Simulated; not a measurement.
# GdCa2Cu3, a composed functional: a self-consistent calculation at fixed positions

Program: an electronic-structure code (development build), plane waves with its own PAW datasets. The cell is a known structure type with other elements put in, at an estimated volume. It was generated, and needn't be a real material.

## Input

Lengths are in Å, energies in eV and positions fractional. Keys for the starting density, mixing and convergence are left out.

```yaml
crystal:
  lattice:
    - [3.01538719, 5.22279945, 0.0]
    - [-3.01538719, 5.22279945, 0.0]
    - [0.0, 0.0, 3.61204614]
  atoms:
    - { symbol: Gd, position: [0.0, 0.0, 0.0], spin: 7.0 }
    - { symbol: Ca, position: [0.3333, 0.3334, 0.0] }
    - { symbol: Ca, position: [0.6666, 0.6667, 0.0] }
    - { symbol: Cu, position: [0.5, 0.5, 0.5], spin: 1.0 }
    - { symbol: Cu, position: [0.5, 0.0, 0.5], spin: 1.0 }
    - { symbol: Cu, position: [0.0, 0.5, 0.5], spin: 1.0 }
kpoints:
  mp_grid: { grid: [2, 2, 3], shift: [0, 0, 0] }
magnetization:
  spin_polarized: true
scf:
  occupations: { method: fermi_dirac, width: 0.0834 }
hamiltonian:
  pseudopotentials: { kind: paw }
  xc:
    exchange: pbe
    correlation: pbe
    exx: { coeff: 0.353, omega: 0.141 }
basis:
  ecutwfc: 420
```

## Result

The hybrid ran on the mesh above. Its free energy and density were then corrected to a 4×4×5 mesh, by adding the change that a PBE run showed between the two meshes.

- Free energy: -32839.5459 eV per cell, -5473.2577 eV per atom (its zero depends on the PAW datasets)
- Valence electrons: 95
- k-points at the start of the run: 6
- Spin: collinear
- Total spin moment of the cell: about 7.9 μB

Electrons near each atom are the smooth valence density's integral over a sphere (radii in Å: Gd 1.40, Ca 1.40, Cu 1.40). The spheres may overlap, only waves up to 11 Å⁻¹ are summed, and the values aren't ionic charges. The spin moments are the program's own, from other spheres that don't overlap.

| Atom | Electrons | Spin moment, μB |
|---|---|---|
| Gd 1 | 15.50 | 7.47 |
| Ca 2 | 9.02 | 0.03 |
| Ca 3 | 9.02 | 0.03 |
| Cu 4 | 18.63 | -0.02 |
| Cu 5 | 18.63 | -0.01 |
| Cu 6 | 18.63 | -0.01 |

Long-wave Fourier components of the smooth valence density, as its integral over the cell times exp(-iG·r), in electrons:

| h k l | d, Å | Re | Im |
|---|---|---|---|
| 0 1 0 | 5.223 | -10.7 | 0.00 |
| 1 0 0 | 5.223 | -10.7 | 0.00 |
| 1 1 0 | 5.223 | -10.7 | 0.00 |
| 0 0 1 | 3.612 | -22.6 | 0.00 |
| 1 -1 0 | 3.015 | 6.82 | 0.01 |
| 1 2 0 | 3.015 | 6.81 | 0.00 |
| 2 1 0 | 3.015 | 6.81 | 0.00 |
| 0 1 1 | 2.971 | 19.2 | 0.00 |
| 0 1 -1 | 2.971 | 19.2 | 0.00 |
| 1 0 1 | 2.971 | 19.2 | 0.00 |
| 1 0 -1 | 2.971 | 19.2 | 0.00 |
| 1 1 1 | 2.971 | 19.2 | 0.00 |
| 1 1 -1 | 2.971 | 19.2 | 0.00 |
| 0 2 0 | 2.611 | 45.0 | 0.00 |

This state isn't known to be the ground state.
